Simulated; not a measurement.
# TbO4BrBi2, PBE: a self-consistent calculation at fixed positions

Program: an electronic-structure code (development build), plane waves with its own PAW datasets. The cell is strained, with displaced atoms. It was generated, and needn't be a real material.

## Input

Lengths are in Å, energies in eV and positions fractional. Keys for the starting density, mixing and convergence are left out.

```yaml
crystal:
  lattice:
    - [3.802902, 0.024406, 0.101749]
    - [0.024406, 3.919285, -0.030443]
    - [0.240129, -0.071845, 9.321631]
  atoms:
    - { symbol: Tb, position: [0.021854, 0.011441, 0.004164] }
    - { symbol: O, position: [0.483587, 0.023543, 0.84289] }
    - { symbol: O, position: [0.001104, 0.490322, 0.844838] }
    - { symbol: O, position: [0.4818, 0.985951, 0.171019] }
    - { symbol: O, position: [0.999997, 0.515721, 0.146035] }
    - { symbol: Br, position: [0.996913, 0.984958, 0.50499] }
    - { symbol: Bi, position: [0.520665, 0.518103, 0.722943] }
    - { symbol: Bi, position: [0.484045, 0.539919, 0.28048] }
kpoints:
  mp_grid: { grid: [5, 5, 2], shift: [0.0, 0.5, 0.0] }
magnetization:
  spin_polarized: false
scf:
  occupations: { method: fermi_dirac }
  lower_state_search: "off"
hamiltonian:
  pseudopotentials: { kind: paw }
  xc: pbe
basis:
  ecutwfc: 420
```

## Result

- Free energy: -39789.1388 eV per cell, -4973.6423 eV per atom (its zero depends on the PAW datasets)
- Energy extrapolated to zero smearing: -39788.7805 eV per cell
- Valence electrons: 80
- k-points at the start of the run: 26
- Spin: not polarised

Electrons near each atom are the smooth valence density's integral over a sphere (radii in Å: Tb 1.40, O 0.95, Br 1.40, Bi 1.40). The spheres may overlap, only waves up to 11 Å⁻¹ are summed, and the values aren't ionic charges.

| Atom | Electrons |
|---|---|
| Tb 1 | 16.86 |
| O 2 | 5.67 |
| O 3 | 5.67 |
| O 4 | 5.71 |
| O 5 | 5.67 |
| Br 6 | 6.09 |
| Bi 7 | 12.74 |
| Bi 8 | 12.80 |

Long-wave Fourier components of the smooth valence density, as its integral over the cell times exp(-iG·r), in electrons:

| h k l | d, Å | Re | Im |
|---|---|---|---|
| 0 0 1 | 9.311 | 19.3 | -0.27 |
| 0 0 2 | 4.655 | -9.22 | -0.39 |
| 0 1 0 | 3.919 | -1.34 | 2.83 |
| 1 0 0 | 3.799 | -1.50 | -2.63 |
| 0 1 -1 | 3.633 | 9.21 | -1.07 |
| 0 1 1 | 3.591 | 14.7 | -2.90 |
| 1 0 1 | 3.584 | 11.2 | -2.29 |
| 1 0 -1 | 3.454 | 15.3 | -2.57 |
| 0 0 3 | 3.104 | -0.71 | -0.47 |
| 1 0 2 | 3.022 | 31.1 | -2.94 |
| 0 1 -2 | 3.022 | 26.4 | -2.61 |
| 0 1 2 | 2.975 | 28.4 | -3.63 |
| 1 0 -2 | 2.870 | 28.4 | 0.35 |
| 1 1 0 | 2.746 | 9.99 | -5.23 |

This state isn't known to be the ground state.
